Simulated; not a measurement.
# MnBi2Se4, a composed functional: a self-consistent calculation at fixed positions

Program: an electronic-structure code (development build), plane waves with its own PAW datasets. The cell is a known structure type with other elements put in, at an estimated volume. It was generated, and needn't be a real material.

## Input

Lengths are in Å, energies in eV and positions fractional. Keys for the starting density, mixing and convergence are left out.

```yaml
crystal:
  lattice:
    - [2.039094, 3.53181, 0.0]
    - [-2.039094, 3.53181, 0.0]
    - [0.0, -2.35454, 12.832754]
  atoms:
    - { symbol: Mn, position: [0.0, 0.0, 0.0] }
    - { symbol: Bi, position: [0.4249, 0.4249, 0.2747] }
    - { symbol: Bi, position: [0.5751, 0.5751, 0.7253] }
    - { symbol: Se, position: [0.1333, 0.1333, 0.3999] }
    - { symbol: Se, position: [0.8667, 0.8667, 0.6001] }
    - { symbol: Se, position: [0.2944, 0.2944, 0.8832] }
    - { symbol: Se, position: [0.7056, 0.7056, 0.1168] }
kpoints:
  mp_grid: { grid: [5, 5, 2], shift: [0.0, 0.0, 0.5] }
magnetization:
  spin_polarized: false
scf:
  occupations: { method: fermi_dirac }
  lower_state_search: "off"
hamiltonian:
  pseudopotentials: { kind: paw }
  xc:
    exchange: { pbe: { weight: 1.0, kappa: 0.688, mu: 0.21 } }
    correlation: pbe
basis:
  ecutwfc: 420
```

## Result

- Free energy: -50494.6963 eV per cell, -7213.5280 eV per atom (its zero depends on the PAW datasets)
- Energy extrapolated to zero smearing: -50494.5359 eV per cell
- Valence electrons: 109
- k-points at the start of the run: 15
- Spin: not polarised

Electrons near each atom are the smooth valence density's integral over a sphere (radii in Å: Mn 1.40, Bi 1.40, Se 1.40). The spheres may overlap, only waves up to 11 Å⁻¹ are summed, and the values aren't ionic charges.

| Atom | Electrons |
|---|---|
| Mn 1 | 13.92 |
| Bi 2 | 12.66 |
| Bi 3 | 12.66 |
| Se 4 | 14.89 |
| Se 5 | 14.89 |
| Se 6 | 14.90 |
| Se 7 | 14.90 |

Long-wave Fourier components of the smooth valence density, as its integral over the cell times exp(-iG·r), in electrons:

| h k l | d, Å | Re | Im |
|---|---|---|---|
| 0 0 1 | 12.833 | 8.16 | 0.00 |
| 0 0 2 | 6.416 | 1.58 | 0.00 |
| 0 0 3 | 4.278 | 14.4 | 0.00 |
| 1 0 0 | 3.517 | 4.51 | 0.00 |
| 0 1 0 | 3.517 | 4.51 | 0.00 |
| 1 1 -1 | 3.517 | 4.51 | 0.00 |
| 1 0 -1 | 3.474 | -0.76 | 0.00 |
| 0 1 -1 | 3.474 | -0.76 | 0.00 |
| 1 1 0 | 3.474 | -0.76 | 0.00 |
| 1 0 1 | 3.316 | -6.90 | 0.00 |
| 0 1 1 | 3.316 | -6.90 | 0.00 |
| 1 1 -2 | 3.316 | -6.91 | 0.00 |
| 1 0 -2 | 3.210 | -11.0 | 0.00 |
| 0 1 -2 | 3.210 | -11.0 | 0.00 |

This state isn't known to be the ground state.
